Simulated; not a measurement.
# Se2, PBE: a self-consistent calculation at fixed positions

Program: an electronic-structure code (development build), plane waves with its own PAW datasets. The system is an isolated atom, molecule or cluster in a periodic box.

## Input

Lengths are in Å, energies in eV and positions fractional. Keys for the starting density, mixing and convergence are left out.

```yaml
crystal:
  lattice:
    - [8.44862, 0.0, 0.0]
    - [0.0, 12.01311, 0.0]
    - [0.0, 0.0, 10.930318]
  atoms:
    - { symbol: Se, position: [0.02715, 0.863332, 0.094389] }
    - { symbol: Se, position: [0.943818, 0.670075, 0.909825] }
kpoints:
  mp_grid: { grid: [1, 1, 1], shift: [0.0, 0.0, 0.0] }
magnetization:
  spin_polarized: false
scf:
  occupations: { method: fermi_dirac }
  lower_state_search: "off"
hamiltonian:
  pseudopotentials: { kind: paw }
  xc: pbe
basis:
  ecutwfc: 420
```

## Result

- Free energy: -10933.8946 eV per cell, -5466.9473 eV per atom (its zero depends on the PAW datasets)
- Energy extrapolated to zero smearing: -10933.7505 eV per cell
- Valence electrons: 32
- k-points at the start of the run: 1
- Spin: not polarised

Electrons near each atom are the smooth valence density's integral over a sphere (radii in Å: Se 1.40). The spheres may overlap, only waves up to 11 Å⁻¹ are summed, and the values aren't ionic charges.

| Atom | Electrons |
|---|---|
| Se 1 | 14.43 |
| Se 2 | 14.43 |

Long-wave Fourier components of the smooth valence density, as its integral over the cell times exp(-iG·r), in electrons:

| h k l | d, Å | Re | Im |
|---|---|---|---|
| 0 1 0 | 12.013 | 2.68 | 25.4 |
| 0 0 1 | 10.930 | 25.8 | -0.34 |
| 1 0 0 | 8.449 | 28.9 | 2.65 |
| 0 1 1 | 8.085 | 1.34 | 11.3 |
| 0 1 -1 | 8.085 | 2.74 | 29.7 |
| 1 1 0 | 6.911 | 0.26 | 19.0 |
| 1 -1 0 | 6.911 | 5.36 | -27.0 |
| 1 0 1 | 6.684 | 19.4 | 1.51 |
| 1 0 -1 | 6.684 | 27.4 | 2.87 |
| 0 2 0 | 6.007 | -9.84 | 2.10 |
| 1 1 1 | 5.841 | 0.10 | 3.59 |
| 1 1 -1 | 5.841 | 0.01 | 27.0 |
| 1 -1 1 | 5.841 | 4.99 | -27.0 |
| 1 -1 -1 | 5.841 | 3.55 | -16.7 |

This state isn't known to be the ground state.
